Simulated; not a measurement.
# MgAu, PBEsol: a self-consistent calculation at fixed positions

Program: an electronic-structure code (development build), plane waves with its own PAW datasets. The cell is a known structure type with other elements put in, at an estimated volume, with no exact symmetry. It was generated, and needn't be a real material.

## Input

Lengths are in Å, energies in eV and positions fractional. Keys for the starting density, mixing and convergence are left out.

```yaml
crystal:
  lattice:
    - [-0.00425847, 2.40044292, 2.40453973]
    - [2.41837048, -0.00418919, 2.40447044]
    - [2.42642754, 2.40842969, -0.01224525]
  atoms:
    - { symbol: Mg, position: [0.050519, 0.979737, 0.961302] }
    - { symbol: Au, position: [0.490008, 0.494205, 0.494843] }
kpoints:
  mp_grid: { grid: [6, 6, 6], shift: [0.0, 0.0, 0.5] }
magnetization:
  spin_polarized: true
scf:
  occupations: { method: gaussian, width: 0.1389 }
hamiltonian:
  pseudopotentials: { kind: paw }
  xc: pbesol
basis:
  ecutwfc: 420
```

## Result

- Free energy: -14918.1087 eV per cell, -7459.0544 eV per atom (its zero depends on the PAW datasets)
- Energy extrapolated to zero smearing: -14918.1073 eV per cell
- Valence electrons: 29
- k-points at the start of the run: 108
- Spin: collinear, with every site's spin moment under 0.01 μB

Electrons near each atom are the smooth valence density's integral over a sphere (radii in Å: Mg 1.40, Au 1.40). The spheres may overlap, only waves up to 11 Å⁻¹ are summed, and the values aren't ionic charges.

| Atom | Electrons |
|---|---|
| Mg 1 | 10.13 |
| Au 2 | 18.28 |

Long-wave Fourier components of the smooth valence density, as its integral over the cell times exp(-iG·r), in electrons:

| h k l | d, Å | Re | Im |
|---|---|---|---|
| 0 0 1 | 2.798 | -4.28 | 1.33 |
| 1 0 0 | 2.786 | -4.37 | -2.87 |
| 0 1 0 | 2.786 | -4.09 | 0.48 |
| 1 1 1 | 2.779 | -3.94 | -1.07 |
| 0 1 1 | 2.425 | 15.2 | 2.95 |
| 1 1 0 | 2.411 | 15.4 | -0.29 |
| 1 0 1 | 2.406 | 15.5 | 0.41 |
| 1 0 -1 | 1.714 | 9.56 | -2.57 |
| 1 1 2 | 1.709 | 10.0 | 2.34 |
| 0 1 -1 | 1.707 | 10.2 | -0.57 |
| 1 -1 0 | 1.707 | 9.78 | -2.06 |
| 1 2 1 | 1.705 | 10.1 | 1.78 |
| 2 1 1 | 1.699 | 9.93 | -0.34 |
| 0 1 2 | 1.464 | 0.17 | 2.20 |

This state isn't known to be the ground state.
